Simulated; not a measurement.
# HgF2, r2SCAN: a self-consistent calculation at fixed positions

Program: an electronic-structure code (development build), plane waves with its own PAW datasets. The cell matches entry 1010580 of the Crystallography Open Database, at 1.009 times its volume per atom.

## Input

Lengths are in Å, energies in eV and positions fractional. Keys for the starting density, mixing and convergence are left out.

```yaml
crystal:
  lattice:
    - [0.0, 2.778489, 2.778489]
    - [2.778489, 0.0, 2.778489]
    - [2.778489, 2.778489, 0.0]
  atoms:
    - { symbol: Hg, position: [0.0, 0.0, 0.0] }
    - { symbol: F, position: [0.25, 0.25, 0.25] }
    - { symbol: F, position: [0.75, 0.75, 0.75] }
kpoints:
  mp_grid: { grid: [6, 6, 6], shift: [0.0, 0.0, 0.0] }
magnetization:
  spin_polarized: false
scf:
  occupations: { method: fermi_dirac, width: 0.0392 }
  lower_state_search: "off"
hamiltonian:
  pseudopotentials: { kind: paw }
  xc: r2scan
basis:
  ecutwfc: 500
```

## Result

- Free energy: -15446.3737 eV per cell, -5148.7912 eV per atom (its zero depends on the PAW datasets)
- Energy extrapolated to zero smearing: -15446.3737 eV per cell
- Valence electrons: 34
- k-points at the start of the run: 16
- Spin: not polarised

Electrons near each atom are the smooth valence density's integral over a sphere (radii in Å: Hg 1.40, F 0.96). The spheres may overlap, only waves up to 11 Å⁻¹ are summed, and the values aren't ionic charges.

| Atom | Electrons |
|---|---|
| Hg 1 | 18.25 |
| F 2 | 6.68 |
| F 3 | 6.68 |

Long-wave Fourier components of the smooth valence density, as its integral over the cell times exp(-iG·r), in electrons:

| h k l | d, Å | Re | Im |
|---|---|---|---|
| 0 0 1 | 3.208 | 13.1 | 0.00 |
| 0 1 0 | 3.208 | 13.1 | 0.00 |
| 1 0 0 | 3.208 | 13.1 | 0.00 |
| 1 1 1 | 3.208 | 13.1 | 0.00 |
| 0 1 1 | 2.779 | 1.18 | 0.00 |
| 1 0 1 | 2.779 | 1.18 | 0.00 |
| 1 1 0 | 2.779 | 1.18 | 0.00 |
| 0 1 -1 | 1.965 | 15.5 | 0.00 |
| 1 0 -1 | 1.965 | 15.5 | 0.00 |
| 1 1 2 | 1.965 | 15.5 | 0.00 |
| 1 2 1 | 1.965 | 15.5 | 0.00 |
| 1 -1 0 | 1.965 | 15.5 | 0.00 |
| 2 1 1 | 1.965 | 15.5 | 0.00 |
| 0 1 2 | 1.675 | 5.72 | 0.00 |

This state isn't known to be the ground state.
